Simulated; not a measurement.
# V2O2Cl2, PBE: a self-consistent calculation at fixed positions

Program: an electronic-structure code (development build), plane waves with its own PAW datasets. The cell is a known structure type with other elements put in, at an estimated volume. It was generated, and needn't be a real material.

## Input

Lengths are in Å, energies in eV and positions fractional. Keys for the starting density, mixing and convergence are left out.

```yaml
crystal:
  lattice:
    - [3.645985, 0.0, 0.0]
    - [0.0, 3.264484, 0.0]
    - [0.0, 0.0, 8.137065]
  atoms:
    - { symbol: V, position: [0.25, 0.25, 0.104] }
    - { symbol: V, position: [0.75, 0.75, 0.896] }
    - { symbol: O, position: [0.25, 0.75, 0.963] }
    - { symbol: O, position: [0.75, 0.25, 0.037] }
    - { symbol: Cl, position: [0.25, 0.75, 0.328] }
    - { symbol: Cl, position: [0.75, 0.25, 0.672] }
kpoints:
  mp_grid: { grid: [5, 6, 3], shift: [0.5, 0.0, 0.5] }
magnetization:
  spin_polarized: false
scf:
  occupations: { method: fermi_dirac }
  lower_state_search: "off"
hamiltonian:
  pseudopotentials: { kind: paw }
  xc: pbe
basis:
  ecutwfc: 420
```

## Result

- Free energy: -9123.0651 eV per cell, -1520.5108 eV per atom (its zero depends on the PAW datasets)
- Energy extrapolated to zero smearing: -9122.8867 eV per cell
- Valence electrons: 52
- k-points at the start of the run: 24
- Spin: not polarised

Electrons near each atom are the smooth valence density's integral over a sphere (radii in Å: V 1.40, O 0.95, Cl 1.28). The spheres may overlap, only waves up to 11 Å⁻¹ are summed, and the values aren't ionic charges.

| Atom | Electrons |
|---|---|
| V 1 | 12.93 |
| V 2 | 12.93 |
| O 3 | 5.84 |
| O 4 | 5.84 |
| Cl 5 | 6.21 |
| Cl 6 | 6.21 |

Long-wave Fourier components of the smooth valence density, as its integral over the cell times exp(-iG·r), in electrons:

| h k l | d, Å | Re | Im |
|---|---|---|---|
| 0 0 1 | 8.137 | 24.2 | 0.00 |
| 0 0 2 | 4.069 | 8.89 | 0.00 |
| 1 0 1 | 3.327 | -15.6 | 0.00 |
| 1 0 -1 | 3.327 | 15.6 | 0.00 |
| 0 1 1 | 3.030 | -5.87 | 0.00 |
| 0 1 -1 | 3.030 | 5.87 | 0.00 |
| 1 0 2 | 2.715 | -6.28 | 0.00 |
| 1 0 -2 | 2.715 | 6.28 | 0.00 |
| 0 0 3 | 2.712 | 6.59 | 0.00 |
| 0 1 2 | 2.546 | -22.0 | 0.00 |
| 0 1 -2 | 2.546 | 22.0 | 0.00 |
| 1 1 0 | 2.432 | -1.64 | 0.00 |
| 1 -1 0 | 2.432 | 1.64 | 0.00 |
| 1 1 1 | 2.330 | -5.62 | 0.00 |

This state isn't known to be the ground state.
